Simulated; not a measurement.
# Ni2F4, r2SCAN +U: a self-consistent calculation at fixed positions

Program: an electronic-structure code (development build), plane waves with its own PAW datasets. The cell matches entry 9009077 of the Crystallography Open Database, at 0.960 times its volume per atom.

## Input

Lengths are in Å, energies in eV and positions fractional. Keys for the starting density, mixing and convergence are left out.

```yaml
crystal:
  lattice:
    - [4.58812082, 0.0, 0.0]
    - [0.0, 4.58812082, 0.0]
    - [0.0, 0.0, 3.04217291]
  atoms:
    - { symbol: Ni, position: [0.0, 0.0, 0.0], spin: 2.0 }
    - { symbol: Ni, position: [0.5, 0.5, 0.5], spin: -2.0 }
    - { symbol: F, position: [0.302, 0.302, 0.0] }
    - { symbol: F, position: [0.198, 0.802, 0.5] }
    - { symbol: F, position: [0.698, 0.698, 0.0] }
    - { symbol: F, position: [0.802, 0.198, 0.5] }
kpoints:
  mp_grid: { grid: [4, 4, 6], shift: [0.0, 0.0, 0.0] }
magnetization:
  spin_polarized: true
scf:
  occupations: { method: fermi_dirac }
hamiltonian:
  pseudopotentials: { kind: paw }
  xc: r2scan
  hubbard:
    projectors: all-electron-ortho-atomic
    sites: [{ species: Ni, l: d, u_eff: 1.52 }]
basis:
  ecutwfc: 500
```

## Result

- Free energy: -14931.1587 eV per cell, -2488.5265 eV per atom (its zero depends on the PAW datasets)
- Energy extrapolated to zero smearing: -14931.1587 eV per cell
- Valence electrons: 64
- k-points at the start of the run: 28
- Spin: collinear
- Total spin moment of the cell: about 0.0 μB

Electrons near each atom are the smooth valence density's integral over a sphere (radii in Å: Ni 1.38, F 0.96). The spheres may overlap, only waves up to 11 Å⁻¹ are summed, and the values aren't ionic charges. The spin moments are the program's own, from other spheres that don't overlap.

| Atom | Electrons | Spin moment, μB |
|---|---|---|
| Ni 1 | 17.74 | 1.72 |
| Ni 2 | 17.74 | -1.72 |
| F 3 | 6.78 | -0.03 |
| F 4 | 6.78 | 0.03 |
| F 5 | 6.78 | -0.03 |
| F 6 | 6.78 | 0.03 |

Long-wave Fourier components of the smooth valence density, as its integral over the cell times exp(-iG·r), in electrons:

| h k l | d, Å | Re | Im |
|---|---|---|---|
| 1 1 0 | 3.244 | 30.0 | 0.00 |
| 1 -1 0 | 3.244 | 30.0 | 0.00 |
| 0 1 1 | 2.535 | 18.3 | 0.00 |
| 0 1 -1 | 2.535 | 18.3 | 0.00 |
| 1 0 1 | 2.535 | 18.3 | 0.00 |
| 1 0 -1 | 2.535 | 18.3 | 0.00 |
| 0 2 0 | 2.294 | 8.75 | 0.00 |
| 2 0 0 | 2.294 | 8.75 | 0.00 |
| 1 1 1 | 2.219 | -15.9 | 0.00 |
| 1 1 -1 | 2.219 | -15.9 | 0.00 |
| 1 -1 1 | 2.219 | 15.9 | 0.00 |
| 1 -1 -1 | 2.219 | 15.9 | 0.00 |
| 1 2 0 | 2.052 | 9.49 | 0.00 |
| 1 -2 0 | 2.052 | -9.49 | 0.00 |

This state isn't known to be the ground state.
